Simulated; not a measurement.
# Rb4Se2, r2SCAN: a self-consistent calculation at fixed positions

Program: an electronic-structure code (development build), plane waves with its own PAW datasets. The cell is a known structure type with other elements put in, at an estimated volume. It was generated, and needn't be a real material.

## Input

Lengths are in Å, energies in eV and positions fractional. Keys for the starting density, mixing and convergence are left out.

```yaml
crystal:
  lattice:
    - [2.683544, 4.648032, 0.0]
    - [-2.683544, 4.648032, 0.0]
    - [0.0, 0.0, 6.882485]
  atoms:
    - { symbol: Rb, position: [0.0, 0.0, 0.0] }
    - { symbol: Rb, position: [0.0, 0.0, 0.5] }
    - { symbol: Rb, position: [0.33333, 0.33334, 0.75] }
    - { symbol: Rb, position: [0.66666, 0.66667, 0.25] }
    - { symbol: Se, position: [0.33333, 0.33334, 0.25] }
    - { symbol: Se, position: [0.66666, 0.66667, 0.75] }
kpoints:
  mp_grid: { grid: [4, 4, 3], shift: [0.0, 0.0, 0.5] }
magnetization:
  spin_polarized: false
scf:
  occupations: { method: fermi_dirac }
  lower_state_search: "off"
hamiltonian:
  pseudopotentials: { kind: paw }
  xc: r2scan
basis:
  ecutwfc: 500
```

## Result

- Free energy: -24074.7665 eV per cell, -4012.4611 eV per atom (its zero depends on the PAW datasets)
- Energy extrapolated to zero smearing: -24074.7665 eV per cell
- Valence electrons: 68
- k-points at the start of the run: 8
- Spin: not polarised

Electrons near each atom are the smooth valence density's integral over a sphere (radii in Å: Rb 1.40, Se 1.40). The spheres may overlap, only waves up to 11 Å⁻¹ are summed, and the values aren't ionic charges.

| Atom | Electrons |
|---|---|
| Rb 1 | 7.50 |
| Rb 2 | 7.50 |
| Rb 3 | 7.55 |
| Rb 4 | 7.55 |
| Se 5 | 15.15 |
| Se 6 | 15.15 |

Long-wave Fourier components of the smooth valence density, as the integral over the cell of the density times exp(-iG·r), in electrons:

| h k l | d, Å | Re | Im |
|---|---|---|---|
| 0 1 0 | 4.648 | -7.65 | 0.00 |
| 1 0 0 | 4.648 | -7.65 | 0.00 |
| 1 1 0 | 4.648 | -7.65 | 0.00 |
| 0 1 1 | 3.852 | -12.6 | 0.00 |
| 0 1 -1 | 3.852 | 12.6 | 0.00 |
| 1 0 1 | 3.852 | -12.6 | 0.00 |
| 1 0 -1 | 3.852 | 12.6 | 0.00 |
| 1 1 1 | 3.852 | 12.6 | 0.00 |
| 1 1 -1 | 3.852 | -12.6 | 0.00 |
| 0 0 2 | 3.441 | -24.0 | 0.00 |
| 0 1 2 | 2.766 | 21.5 | 0.00 |
| 0 1 -2 | 2.766 | 21.5 | 0.00 |
| 1 0 2 | 2.766 | 21.5 | 0.00 |
| 1 0 -2 | 2.766 | 21.5 | 0.00 |

This state isn't known to be the ground state.
